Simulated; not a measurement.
# Rh3In3Tm3, PBE: a self-consistent calculation at fixed positions

Program: an electronic-structure code (development build), plane waves with its own PAW datasets. The cell is strained, with displaced atoms. It was generated, and needn't be a real material.

## Input

Lengths are in Å, energies in eV and positions fractional. Keys for the starting density, mixing and convergence are left out.

```yaml
crystal:
  lattice:
    - [3.738984, 6.481383, 0.03526]
    - [-3.731296, 6.476944, -0.008958]
    - [0.022517, 0.007732, 3.823598]
  atoms:
    - { symbol: Rh, position: [0.981682, 0.028729, 0.500934] }
    - { symbol: In, position: [0.690743, 0.281809, 0.027094] }
    - { symbol: In, position: [0.239345, 0.990543, 0.019722] }
    - { symbol: In, position: [0.023731, 0.734626, 0.99333] }
    - { symbol: Tm, position: [0.395962, 0.608418, 0.494813] }
    - { symbol: Tm, position: [0.559771, 0.987298, 0.477224] }
    - { symbol: Tm, position: [0.006896, 0.375738, 0.463497] }
    - { symbol: Rh, position: [0.326522, 0.366071, 0.97344] }
    - { symbol: Rh, position: [0.687275, 0.659059, 0.968394] }
kpoints:
  mp_grid: { grid: [3, 3, 5], shift: [0.5, 0.5, 0.5] }
magnetization:
  spin_polarized: false
scf:
  occupations: { method: fermi_dirac }
  lower_state_search: "off"
hamiltonian:
  pseudopotentials: { kind: paw }
  xc: pbe
basis:
  ecutwfc: 420
```

## Result

- Free energy: -74740.7375 eV per cell, -8304.5264 eV per atom (its zero depends on the PAW datasets)
- Energy extrapolated to zero smearing: -74740.1463 eV per cell
- Valence electrons: 159
- k-points at the start of the run: 23
- Spin: not polarised

Electrons near each atom are the smooth valence density's integral over a sphere (radii in Å: Rh 1.40, In 1.40, Tm 1.40). The spheres may overlap, only waves up to 11 Å⁻¹ are summed, and the values aren't ionic charges.

| Atom | Electrons |
|---|---|
| Rh 1 | 16.42 |
| In 2 | 11.72 |
| In 3 | 11.75 |
| In 4 | 11.65 |
| Tm 5 | 21.01 |
| Tm 6 | 20.92 |
| Tm 7 | 20.97 |
| Rh 8 | 16.42 |
| Rh 9 | 16.25 |

Long-wave Fourier components of the smooth valence density, as its integral over the cell times exp(-iG·r), in electrons:

| h k l | d, Å | Re | Im |
|---|---|---|---|
| 1 1 0 | 6.479 | -0.12 | -5.76 |
| 1 0 0 | 6.475 | -5.01 | -6.05 |
| 0 1 0 | 6.468 | -5.67 | -0.31 |
| 0 0 1 | 3.823 | -13.4 | -4.78 |
| 2 1 0 | 3.741 | 11.7 | -21.4 |
| 1 2 0 | 3.737 | -0.70 | 6.60 |
| 1 -1 0 | 3.735 | 3.32 | 19.9 |
| 1 0 1 | 3.310 | -2.96 | -0.08 |
| 0 1 -1 | 3.303 | -7.24 | 5.96 |
| 1 1 1 | 3.299 | -4.50 | 11.3 |
| 1 1 -1 | 3.287 | 1.31 | 9.02 |
| 0 1 1 | 3.280 | -15.7 | 0.98 |
| 1 0 -1 | 3.275 | -3.50 | 4.06 |
| 2 2 0 | 3.240 | 22.1 | 9.53 |

This state isn't known to be the ground state.
